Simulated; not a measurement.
# Ca16O16, r2SCAN +U: a self-consistent calculation at fixed positions

Program: an electronic-structure code (development build), plane waves with its own PAW datasets. The cell is a crystal's, with a point defect. It was generated, and needn't be a real material.

## Input

Lengths are in Å, energies in eV and positions fractional. Keys for the starting density, mixing and convergence are left out.

```yaml
crystal:
  lattice:
    - [-4.87498792, 4.87498792, 4.87498792]
    - [4.87498792, -4.87498792, 4.87498792]
    - [4.87498792, 4.87498792, -4.87498792]
  atoms:
    - { symbol: Ca, position: [0.987455389, 0.987455389, 0.0] }
    - { symbol: Ca, position: [0.987455389, 0.25, 0.737455389] }
    - { symbol: Ca, position: [0.0, 0.5, 0.5] }
    - { symbol: Ca, position: [0.0, 0.75, 0.25] }
    - { symbol: Ca, position: [0.25, 0.987455389, 0.737455389] }
    - { symbol: Ca, position: [0.25, 0.25, 0.5] }
    - { symbol: Ca, position: [0.25, 0.512544611, 0.262544611] }
    - { symbol: Ca, position: [0.25, 0.75, 0.0] }
    - { symbol: Ca, position: [0.5, 0.0, 0.5] }
    - { symbol: Ca, position: [0.512544611, 0.25, 0.262544611] }
    - { symbol: Ca, position: [0.512544611, 0.512544611, 0.0] }
    - { symbol: Ca, position: [0.5, 0.75, 0.75] }
    - { symbol: Ca, position: [0.75, 0.0, 0.25] }
    - { symbol: Ca, position: [0.75, 0.25, 0.0] }
    - { symbol: Ca, position: [0.75, 0.5, 0.75] }
    - { symbol: Ca, position: [0.75, 0.75, 0.5] }
    - { symbol: O, position: [0.5, 0.5, 0.5] }
    - { symbol: O, position: [0.5, 0.75, 0.25] }
    - { symbol: O, position: [0.5, 0.0, 0.0] }
    - { symbol: O, position: [0.5, 0.25, 0.75] }
    - { symbol: O, position: [0.75, 0.5, 0.25] }
    - { symbol: O, position: [0.75, 0.75, 0.0] }
    - { symbol: O, position: [0.75, 0.0, 0.75] }
    - { symbol: O, position: [0.75, 0.25, 0.5] }
    - { symbol: O, position: [0.0, 0.5, 0.0] }
    - { symbol: O, position: [0.0, 0.75, 0.75] }
    - { symbol: O, position: [0.0, 0.0, 0.5] }
    - { symbol: O, position: [0.0, 0.25, 0.25] }
    - { symbol: O, position: [0.25, 0.5, 0.75] }
    - { symbol: O, position: [0.25, 0.75, 0.5] }
    - { symbol: O, position: [0.25, 0.0, 0.25] }
    - { symbol: O, position: [0.25, 0.25, 0.0], spin: 1.0 }
kpoints:
  mp_grid: { grid: [3, 3, 3], shift: [0.5, 0.5, 0.5] }
magnetization:
  spin_polarized: true
scf:
  occupations: { method: fermi_dirac }
hamiltonian:
  pseudopotentials: { kind: paw }
  xc: r2scan
  hubbard:
    projectors: all-electron-ortho-atomic
    sites: [{ species: O, l: p, u_eff: 8.81 }]
basis:
  ecutwfc: 500
total_charge: 1
```

## Result

- Free energy: -38282.6055 eV per cell, -1196.3314 eV per atom (its zero depends on the PAW datasets)
- Energy extrapolated to zero smearing: -38282.6055 eV per cell
- Valence electrons: 255
- k-points at the start of the run: 14 (the crystal's symmetry wasn't imposed)
- Spin: collinear

Electrons near each atom are the smooth valence density's integral over a sphere (radii in Å: Ca 1.40, O 0.95). The spheres may overlap, only waves up to 11 Å⁻¹ are summed, and the values aren't ionic charges. The spin moments are the program's own, from other spheres that don't overlap.

| Atom | Electrons | Spin moment, μB |
|---|---|---|
| Ca 1 | 8.50 | 0.00 |
| Ca 2 | 8.50 | 0.00 |
| Ca 3 | 8.49 | 0.00 |
| Ca 4 | 8.49 | 0.00 |
| Ca 5 | 8.50 | 0.00 |
| Ca 6 | 8.49 | 0.00 |
| Ca 7 | 8.50 | 0.00 |
| Ca 8 | 8.49 | 0.00 |
| Ca 9 | 8.49 | 0.00 |
| Ca 10 | 8.50 | 0.00 |
| Ca 11 | 8.50 | 0.00 |
| Ca 12 | 8.49 | 0.00 |
| Ca 13 | 8.49 | 0.00 |
| Ca 14 | 8.49 | 0.00 |
| Ca 15 | 8.49 | 0.00 |
| Ca 16 | 8.49 | 0.00 |
| O 17 | 5.79 | 0.00 |
| O 18 | 5.79 | 0.00 |
| O 19 | 5.79 | 0.00 |
| O 20 | 5.79 | 0.00 |
| O 21 | 5.79 | 0.00 |
| O 22 | 5.81 | 0.00 |
| O 23 | 5.79 | 0.00 |
| O 24 | 5.81 | 0.00 |
| O 25 | 5.79 | 0.00 |
| O 26 | 5.79 | 0.00 |
| O 27 | 5.79 | 0.00 |
| O 28 | 5.79 | 0.00 |
| O 29 | 5.79 | 0.00 |
| O 30 | 5.81 | 0.00 |
| O 31 | 5.79 | 0.00 |
| O 32 | 5.49 | 0.90 |

Long-wave Fourier components of the smooth valence density, as its integral over the cell times exp(-iG·r), in electrons:

| h k l | d, Å | Re | Im |
|---|---|---|---|
| 0 0 1 | 6.894 | -3.01 | 0.00 |
| 0 1 0 | 6.894 | 0.00 | 2.96 |
| 0 1 -1 | 6.894 | 0.00 | 2.96 |
| 1 0 0 | 6.894 | 0.00 | 3.01 |
| 1 0 -1 | 6.894 | 0.00 | 3.01 |
| 1 -1 0 | 6.894 | -2.96 | 0.00 |
| 1 1 -1 | 4.875 | 0.30 | 0.00 |
| 1 -1 1 | 4.875 | -0.30 | 0.00 |
| 1 -1 -1 | 4.875 | -0.30 | 0.00 |
| 1 0 -2 | 3.980 | 0.00 | 2.39 |
| 1 1 -2 | 3.980 | 2.36 | 0.00 |
| 1 -2 0 | 3.980 | 0.00 | -2.22 |
| 1 -2 1 | 3.980 | 0.00 | -2.22 |
| 2 0 -1 | 3.980 | 2.39 | 0.00 |

This state isn't known to be the ground state.
